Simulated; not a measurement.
# Tl5GeZn2N2, r2SCAN: a self-consistent calculation at fixed positions

Program: an electronic-structure code (development build), plane waves with its own PAW datasets. The cell is a crystal's, with a point defect. It was generated, and needn't be a real material.

## Input

Lengths are in Å, energies in eV and positions fractional. Keys for the starting density, mixing and convergence are left out.

```yaml
crystal:
  lattice:
    - [3.214732, 5.751257, 0.006009]
    - [-3.381183, 5.847357, -0.030872]
    - [0.03282, -0.012774, 6.083995]
  atoms:
    - { symbol: Tl, position: [0.166619, 0.159531, 0.257103] }
    - { symbol: Tl, position: [0.836997, 0.320486, 0.74126] }
    - { symbol: Ge, position: [0.682641, 0.140739, 0.255853] }
    - { symbol: Tl, position: [0.845759, 0.82964, 0.752291] }
    - { symbol: Tl, position: [0.158556, 0.675484, 0.257277] }
    - { symbol: Tl, position: [0.319649, 0.847107, 0.765831] }
    - { symbol: Zn, position: [0.657417, 0.659013, 0.246125] }
    - { symbol: Zn, position: [0.333205, 0.33238, 0.759526] }
    - { symbol: "N", position: [0.002859, 0.99891, 0.997252] }
    - { symbol: "N", position: [0.99619, 0.003476, 0.499044] }
kpoints:
  mp_grid: { grid: [3, 3, 3], shift: [0.0, 0.0, 0.5] }
magnetization:
  spin_polarized: false
scf:
  occupations: { method: fermi_dirac }
  lower_state_search: "off"
hamiltonian:
  pseudopotentials: { kind: paw }
  xc: r2scan
basis:
  ecutwfc: 500
```

## Result

- Free energy: -69010.3170 eV per cell, -6901.0317 eV per atom (its zero depends on the PAW datasets)
- Energy extrapolated to zero smearing: -69010.2683 eV per cell
- Valence electrons: 113
- k-points at the start of the run: 14
- Spin: not polarised

Electrons near each atom are the smooth valence density's integral over a sphere (radii in Å: Tl 1.40, Ge 1.40, Zn 1.40, N 1.02). The spheres may overlap, only waves up to 11 Å⁻¹ are summed, and the values aren't ionic charges.

| Atom | Electrons |
|---|---|
| Tl 1 | 11.29 |
| Tl 2 | 11.31 |
| Ge 3 | 12.51 |
| Tl 4 | 11.30 |
| Tl 5 | 11.29 |
| Tl 6 | 11.34 |
| Zn 7 | 10.89 |
| Zn 8 | 10.91 |
| N 9 | 4.69 |
| N 10 | 4.70 |

Long-wave Fourier components of the smooth valence density, as its integral over the cell times exp(-iG·r), in electrons:

| h k l | d, Å | Re | Im |
|---|---|---|---|
| 0 0 1 | 6.084 | 0.11 | -1.59 |
| 0 1 0 | 5.804 | 13.4 | -0.87 |
| 1 1 0 | 5.797 | 11.7 | 1.52 |
| 1 0 0 | 5.662 | 10.9 | 1.02 |
| 0 1 -1 | 4.224 | -1.00 | 3.12 |
| 1 1 -1 | 4.205 | -0.46 | 0.50 |
| 1 1 1 | 4.189 | -0.49 | -1.27 |
| 0 1 1 | 4.175 | 1.20 | -0.32 |
| 1 0 1 | 4.160 | 2.77 | 0.39 |
| 1 0 -1 | 4.129 | -5.26 | -2.93 |
| 1 2 0 | 3.377 | 12.0 | 1.92 |
| 1 -1 0 | 3.297 | 7.98 | 0.34 |
| 2 1 0 | 3.293 | 7.47 | 2.57 |
| 0 0 2 | 3.042 | -54.7 | 3.54 |

This state isn't known to be the ground state.
